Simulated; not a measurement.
# O6Cr2, PBE: a self-consistent calculation at fixed positions

Program: an electronic-structure code (development build), plane waves with its own PAW datasets. The cell is strained, with displaced atoms. It was generated, and needn't be a real material.

## Input

Lengths are in Å, energies in eV and positions fractional. Keys for the starting density, mixing and convergence are left out.

```yaml
crystal:
  lattice:
    - [2.46412782, 4.37115844, 0.00564751]
    - [2.4386069, -4.35687544, -0.00051999]
    - [-0.00614895, -0.0041393, -5.82288271]
  atoms:
    - { symbol: O, position: [0.13075299, 0.45414481, 0.76125316] }
    - { symbol: O, position: [0.46677868, 0.16046845, 0.2520668] }
    - { symbol: Cr, position: [0.90134006, 0.11789967, 0.74509064] }
    - { symbol: Cr, position: [0.10304228, 0.90323461, 0.25297119] }
    - { symbol: O, position: [0.88791045, 0.88634094, 0.98974455] }
    - { symbol: O, position: [0.86853518, 0.87119443, 0.50818079] }
    - { symbol: O, position: [0.65793485, 0.20583517, 0.75656994] }
    - { symbol: O, position: [0.22709991, 0.65464423, 0.25699653] }
kpoints:
  mp_grid: { grid: [4, 4, 3], shift: [0.5, 0.0, 0.0] }
magnetization:
  spin_polarized: false
scf:
  occupations: { method: fermi_dirac }
  lower_state_search: "off"
hamiltonian:
  pseudopotentials: { kind: paw }
  xc: pbe
basis:
  ecutwfc: 420
```

## Result

- Free energy: -10155.2174 eV per cell, -1269.4022 eV per atom (its zero depends on the PAW datasets)
- Energy extrapolated to zero smearing: -10155.2166 eV per cell
- Valence electrons: 64
- k-points at the start of the run: 24
- Spin: not polarised

Electrons near each atom are the smooth valence density's integral over a sphere (radii in Å: O 0.95, Cr 1.40). The spheres may overlap, only waves up to 11 Å⁻¹ are summed, and the values aren't ionic charges.

| Atom | Electrons |
|---|---|
| O 1 | 5.89 |
| O 2 | 5.61 |
| Cr 3 | 17.32 |
| Cr 4 | 15.67 |
| O 5 | 5.64 |
| O 6 | 5.65 |
| O 7 | 5.81 |
| O 8 | 5.55 |

Long-wave Fourier components of the smooth valence density, as its integral over the cell times exp(-iG·r), in electrons:

| h k l | d, Å | Re | Im |
|---|---|---|---|
| 0 0 1 | 5.823 | -0.28 | 0.62 |
| 1 -1 0 | 4.364 | 2.41 | 0.88 |
| 1 0 0 | 4.285 | 21.4 | 1.32 |
| 0 1 0 | 4.264 | 20.8 | -0.46 |
| 1 -1 -1 | 3.494 | 24.2 | 1.14 |
| 1 -1 1 | 3.490 | -24.7 | -1.21 |
| 1 0 -1 | 3.455 | 18.5 | -5.55 |
| 1 0 1 | 3.447 | -18.2 | 4.84 |
| 0 1 -1 | 3.442 | -18.0 | 2.87 |
| 0 1 1 | 3.438 | 17.5 | -4.17 |
| 0 0 2 | 2.911 | -26.5 | 1.36 |
| 2 -1 0 | 2.508 | 5.50 | 13.6 |
| 1 -2 0 | 2.496 | 5.37 | -14.7 |
| 1 1 0 | 2.451 | 15.5 | 16.1 |

This state isn't known to be the ground state.
